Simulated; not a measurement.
# B6Th, a composed functional: a self-consistent calculation at fixed positions

Program: an electronic-structure code (development build), plane waves with its own PAW datasets. The cell matches entry 1511649 of the Crystallography Open Database, at 0.995 times its volume per atom.

## Input

Lengths are in Å, energies in eV and positions fractional. Keys for the starting density, mixing and convergence are left out.

```yaml
crystal:
  lattice:
    - [4.086183, 0.0, 0.0]
    - [0.0, 4.086183, 0.0]
    - [0.0, 0.0, 4.086183]
  atoms:
    - { symbol: B, position: [0.197, 0.5, 0.5] }
    - { symbol: B, position: [0.5, 0.197, 0.5] }
    - { symbol: B, position: [0.803, 0.5, 0.5] }
    - { symbol: B, position: [0.5, 0.803, 0.5] }
    - { symbol: B, position: [0.5, 0.5, 0.197] }
    - { symbol: B, position: [0.5, 0.5, 0.803] }
    - { symbol: Th, position: [0.0, 0.0, 0.0] }
kpoints:
  mp_grid: { grid: [3, 3, 3], shift: [0, 0, 0] }
magnetization:
  spin_polarized: false
scf:
  occupations: { method: fermi_dirac }
hamiltonian:
  pseudopotentials: { kind: paw }
  xc: { preset: r2scan0, exx: 0.341 }
basis:
  ecutwfc: 500
```

## Result

The hybrid ran on the mesh above. Its free energy and density were then corrected to a 5×5×5 mesh, by adding the change that an r2SCAN run showed between the two meshes.

- Free energy: -14182.6953 eV per cell, -2026.0993 eV per atom (its zero depends on the PAW datasets)
- Valence electrons: 30
- k-points at the start of the run: 4
- Spin: not polarised

Electrons near each atom are the smooth valence density's integral over a sphere (radii in Å: B 1.15, Th 1.40). The spheres may overlap, only waves up to 11 Å⁻¹ are summed, and the values aren't ionic charges.

| Atom | Electrons |
|---|---|
| B 1 | 3.72 |
| B 2 | 3.72 |
| B 3 | 3.72 |
| B 4 | 3.72 |
| B 5 | 3.72 |
| B 6 | 3.72 |
| Th 7 | 8.43 |

Long-wave Fourier components of the smooth valence density, as its integral over the cell times exp(-iG·r), in electrons:

| h k l | d, Å | Re | Im |
|---|---|---|---|
| 0 0 1 | 4.086 | -0.59 | 0.00 |
| 0 1 0 | 4.086 | -0.59 | 0.00 |
| 1 0 0 | 4.086 | -0.59 | 0.00 |
| 0 1 1 | 2.889 | 4.30 | 0.00 |
| 0 1 -1 | 2.889 | 4.30 | 0.00 |
| 1 0 1 | 2.889 | 4.30 | 0.00 |
| 1 0 -1 | 2.889 | 4.30 | 0.00 |
| 1 1 0 | 2.889 | 4.30 | 0.00 |
| 1 -1 0 | 2.889 | 4.30 | 0.00 |
| 1 1 1 | 2.359 | 3.86 | 0.00 |
| 1 1 -1 | 2.359 | 3.86 | 0.00 |
| 1 -1 1 | 2.359 | 3.86 | 0.00 |
| 1 -1 -1 | 2.359 | 3.86 | 0.00 |
| 0 0 2 | 2.043 | 2.61 | 0.00 |

This state isn't known to be the ground state.
